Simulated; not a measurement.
# Hf8O16, PBE +U: a self-consistent calculation at fixed positions

Program: an electronic-structure code (development build), plane waves with its own PAW datasets. The cell is a crystal's, with a point defect. It was generated, and needn't be a real material.

## Input

Lengths are in Å, energies in eV and positions fractional. Keys for the starting density, mixing and convergence are left out.

```yaml
crystal:
  lattice:
    - [0.0, 5.09928519, 5.09928519]
    - [5.09928519, 0.0, 5.09928519]
    - [5.09928519, 5.09928519, 0.0]
  atoms:
    - { symbol: Hf, position: [0.007221019, 0.007221019, 0.007221019] }
    - { symbol: Hf, position: [0.007221019, 0.007221019, 0.478336943] }
    - { symbol: Hf, position: [0.007221019, 0.478336943, 0.007221019] }
    - { symbol: Hf, position: [0.0, 0.5, 0.5] }
    - { symbol: Hf, position: [0.478336943, 0.007221019, 0.007221019] }
    - { symbol: Hf, position: [0.5, 0.0, 0.5] }
    - { symbol: Hf, position: [0.5, 0.5, 0.0] }
    - { symbol: Hf, position: [0.5, 0.5, 0.5] }
    - { symbol: O, position: [0.125, 0.125, 0.125] }
    - { symbol: O, position: [0.125, 0.125, 0.625] }
    - { symbol: O, position: [0.125, 0.625, 0.125] }
    - { symbol: O, position: [0.125, 0.625, 0.625] }
    - { symbol: O, position: [0.625, 0.125, 0.125] }
    - { symbol: O, position: [0.625, 0.125, 0.625] }
    - { symbol: O, position: [0.625, 0.625, 0.125] }
    - { symbol: O, position: [0.625, 0.625, 0.625] }
    - { symbol: O, position: [0.375, 0.375, 0.375] }
    - { symbol: O, position: [0.375, 0.375, 0.875] }
    - { symbol: O, position: [0.375, 0.875, 0.375] }
    - { symbol: O, position: [0.375, 0.875, 0.875] }
    - { symbol: O, position: [0.875, 0.375, 0.375] }
    - { symbol: O, position: [0.875, 0.375, 0.875] }
    - { symbol: O, position: [0.875, 0.875, 0.375] }
    - { symbol: O, position: [0.875, 0.875, 0.875], spin: 1.0 }
kpoints:
  mp_grid: { grid: [3, 3, 3], shift: [0.0, 0.0, 0.0] }
magnetization:
  spin_polarized: true
scf:
  occupations: { method: fermi_dirac }
hamiltonian:
  pseudopotentials: { kind: paw }
  xc: pbe
  hubbard:
    projectors: all-electron-ortho-atomic
    sites: [{ species: O, l: p, u_eff: 7.06 }]
basis:
  ecutwfc: 420
total_charge: 1
```

## Result

- Free energy: -134860.6367 eV per cell, -5619.1932 eV per atom (its zero depends on the PAW datasets)
- Energy extrapolated to zero smearing: -134860.6367 eV per cell
- Valence electrons: 303
- k-points at the start of the run: 14 (the crystal's symmetry wasn't imposed)
- Spin: collinear

Electrons near each atom are the smooth valence density's integral over a sphere (radii in Å: Hf 1.40, O 0.95). The spheres may overlap, only waves up to 11 Å⁻¹ are summed, and the values aren't ionic charges. The spin moments are the program's own, from other spheres that don't overlap.

| Atom | Electrons | Spin moment, μB |
|---|---|---|
| Hf 1 | 23.94 | 0.00 |
| Hf 2 | 23.94 | 0.00 |
| Hf 3 | 23.94 | 0.00 |
| Hf 4 | 23.88 | 0.00 |
| Hf 5 | 23.94 | 0.00 |
| Hf 6 | 23.88 | 0.00 |
| Hf 7 | 23.88 | 0.00 |
| Hf 8 | 23.88 | 0.00 |
| O 9 | 6.02 | 0.01 |
| O 10 | 5.88 | 0.00 |
| O 11 | 5.86 | 0.07 |
| O 12 | 5.88 | 0.00 |
| O 13 | 5.88 | 0.00 |
| O 14 | 5.86 | 0.07 |
| O 15 | 5.88 | 0.00 |
| O 16 | 5.89 | 0.00 |
| O 17 | 5.89 | 0.01 |
| O 18 | 5.91 | 0.00 |
| O 19 | 5.91 | 0.00 |
| O 20 | 5.91 | 0.00 |
| O 21 | 5.91 | 0.00 |
| O 22 | 5.91 | 0.00 |
| O 23 | 5.91 | 0.00 |
| O 24 | 5.58 | 0.79 |

Long-wave Fourier components of the smooth valence density, as its integral over the cell times exp(-iG·r), in electrons:

| h k l | d, Å | Re | Im |
|---|---|---|---|
| 0 1 0 | 5.888 | -0.06 | -6.22 |
| 1 0 0 | 5.888 | -0.06 | -6.22 |
| 1 1 1 | 5.888 | 0.06 | -6.22 |
| 0 0 1 | 5.888 | -0.06 | -6.22 |
| 0 1 1 | 5.099 | 0.00 | -8.04 |
| 1 0 1 | 5.099 | 0.00 | -7.90 |
| 1 1 0 | 5.099 | 0.00 | -8.04 |
| 0 1 -1 | 3.606 | 0.40 | 0.00 |
| 1 0 -1 | 3.606 | 0.23 | 0.00 |
| 1 1 2 | 3.606 | -0.40 | 0.00 |
| 1 -1 0 | 3.606 | 0.40 | 0.00 |
| 1 2 1 | 3.606 | -0.23 | 0.00 |
| 2 1 1 | 3.606 | -0.40 | 0.00 |
| 0 1 2 | 3.075 | -0.53 | -1.79 |

This state isn't known to be the ground state.
